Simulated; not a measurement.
# Tl2InPr, PBEsol: a self-consistent calculation at fixed positions

Program: an electronic-structure code (development build), plane waves with its own PAW datasets. The cell is a known structure type with other elements put in, then strained and with its atoms displaced. It was generated, and needn't be a real material.

## Input

Lengths are in Å, energies in eV and positions fractional. Keys for the starting density, mixing and convergence are left out.

```yaml
crystal:
  lattice:
    - [0.003035, 3.79832, 3.795485]
    - [3.761887, 0.006757, 3.791764]
    - [3.746134, 3.778845, 0.022509]
  atoms:
    - { symbol: Tl, position: [0.211995, 0.226317, 0.300516] }
    - { symbol: Tl, position: [0.750982, 0.737281, 0.746249] }
    - { symbol: In, position: [0.954465, 0.964552, 0.055192] }
    - { symbol: Pr, position: [0.473483, 0.519745, 0.449554] }
kpoints:
  mp_grid: { grid: [4, 4, 4], shift: [0.0, 0.5, 0.5] }
magnetization:
  spin_polarized: false
scf:
  occupations: { method: fermi_dirac, width: 0.0696 }
  lower_state_search: "off"
hamiltonian:
  pseudopotentials: { kind: paw }
  xc: pbesol
basis:
  ecutwfc: 420
```

## Result

- Free energy: -34958.3899 eV per cell, -8739.5975 eV per atom (its zero depends on the PAW datasets)
- Energy extrapolated to zero smearing: -34958.2472 eV per cell
- Valence electrons: 52
- k-points at the start of the run: 32
- Spin: not polarised

Electrons near each atom are the smooth valence density's integral over a sphere (radii in Å: Tl 1.40, In 1.40, Pr 1.40). The spheres may overlap, only waves up to 11 Å⁻¹ are summed, and the values aren't ionic charges.

| Atom | Electrons |
|---|---|
| Tl 1 | 11.39 |
| Tl 2 | 11.40 |
| In 3 | 11.41 |
| Pr 4 | 10.47 |

Long-wave Fourier components of the smooth valence density, as its integral over the cell times exp(-iG·r), in electrons:

| h k l | d, Å | Re | Im |
|---|---|---|---|
| 1 1 1 | 4.369 | 2.10 | -1.39 |
| 1 0 0 | 4.365 | 3.43 | 1.63 |
| 0 1 0 | 4.359 | 1.90 | 3.31 |
| 0 0 1 | 4.335 | -1.83 | -5.50 |
| 1 0 1 | 3.785 | -1.62 | 3.46 |
| 1 1 0 | 3.782 | -1.24 | 0.80 |
| 0 1 1 | 3.752 | -0.80 | 0.87 |
| 2 1 1 | 2.685 | 21.9 | 7.68 |
| 1 2 1 | 2.671 | 22.5 | 5.97 |
| 1 -1 0 | 2.669 | 23.1 | 1.79 |
| 0 1 -1 | 2.666 | 21.2 | 4.64 |
| 1 1 2 | 2.660 | 21.9 | 0.95 |
| 1 0 -1 | 2.657 | 21.0 | 6.24 |
| 2 2 1 | 2.286 | 2.48 | 2.59 |

This state isn't known to be the ground state.
